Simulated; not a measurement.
# Ti2Cu8Er2, PBE: a self-consistent calculation at fixed positions

Program: an electronic-structure code (development build), plane waves with its own PAW datasets. The cell is a known structure type with other elements put in, at an estimated volume. It was generated, and needn't be a real material.

## Input

Lengths are in Å, energies in eV and positions fractional. Keys for the starting density, mixing and convergence are left out.

```yaml
crystal:
  lattice:
    - [0.0, 7.03114769, 7.03114769]
    - [3.51557384, 0.0, 3.51557384]
    - [3.51557384, 3.51557384, 0.0]
  atoms:
    - { symbol: Ti, position: [0.0, 0.0, 0.0] }
    - { symbol: Ti, position: [0.5, 0.0, 0.0] }
    - { symbol: Cu, position: [0.18713, 0.37426, 0.37426] }
    - { symbol: Cu, position: [0.68713, 0.37426, 0.37426] }
    - { symbol: Cu, position: [0.43861, 0.37426, 0.37426] }
    - { symbol: Cu, position: [0.93861, 0.37426, 0.37426] }
    - { symbol: Cu, position: [0.18713, 0.37426, 0.87722] }
    - { symbol: Cu, position: [0.68713, 0.37426, 0.87722] }
    - { symbol: Cu, position: [0.18713, 0.87722, 0.37426] }
    - { symbol: Cu, position: [0.68713, 0.87722, 0.37426] }
    - { symbol: Er, position: [0.375, 0.75, 0.75] }
    - { symbol: Er, position: [0.875, 0.75, 0.75] }
kpoints:
  mp_grid: { grid: [3, 5, 5], shift: [0.5, 0.5, 0.5] }
magnetization:
  spin_polarized: true
scf:
  occupations: { method: fermi_dirac }
hamiltonian:
  pseudopotentials: { kind: paw }
  xc: pbe
basis:
  ecutwfc: 420
```

## Result

- Free energy: -82175.7147 eV per cell, -6847.9762 eV per atom (its zero depends on the PAW datasets)
- Energy extrapolated to zero smearing: -82175.4432 eV per cell
- Valence electrons: 220
- k-points at the start of the run: 38 (the crystal's symmetry wasn't imposed)
- Spin: collinear

Electrons near each atom are the smooth valence density's integral over a sphere (radii in Å: Ti 1.40, Cu 1.40, Er 1.40). The spheres may overlap, only waves up to 11 Å⁻¹ are summed, and the values aren't ionic charges. The spin moments are the program's own, from other spheres that don't overlap.

| Atom | Electrons | Spin moment, μB |
|---|---|---|
| Ti 1 | 10.60 | -0.85 |
| Ti 2 | 10.60 | -0.85 |
| Cu 3 | 18.89 | -0.04 |
| Cu 4 | 18.89 | -0.04 |
| Cu 5 | 18.89 | -0.04 |
| Cu 6 | 18.89 | -0.04 |
| Cu 7 | 18.89 | -0.04 |
| Cu 8 | 18.89 | -0.04 |
| Cu 9 | 18.89 | -0.04 |
| Cu 10 | 18.89 | -0.04 |
| Er 11 | 19.97 | 2.53 |
| Er 12 | 19.97 | 2.53 |

Long-wave Fourier components of the smooth valence density, as its integral over the cell times exp(-iG·r), in electrons:

| h k l | d, Å | Re | Im |
|---|---|---|---|
| 2 0 0 | 4.059 | -27.7 | -12.6 |
| 2 1 1 | 4.059 | -27.7 | 12.6 |
| 0 0 1 | 4.059 | -27.7 | -12.6 |
| 0 1 0 | 4.059 | -27.7 | -12.6 |
| 2 0 1 | 3.516 | -16.7 | 0.00 |
| 2 1 0 | 3.516 | -16.7 | 0.00 |
| 0 1 1 | 3.516 | -16.7 | 0.00 |
| 4 1 1 | 2.486 | 37.4 | 0.00 |
| 2 0 -1 | 2.486 | 37.4 | 0.00 |
| 2 -1 0 | 2.486 | 37.4 | 0.00 |
| 2 2 1 | 2.486 | 37.4 | 0.00 |
| 0 1 -1 | 2.486 | 37.4 | 0.00 |
| 2 1 2 | 2.486 | 37.4 | 0.00 |
| 4 0 1 | 2.120 | 44.0 | -55.1 |

This state isn't known to be the ground state. An open f shell has many self-consistent states, and a run often ends in a higher one.
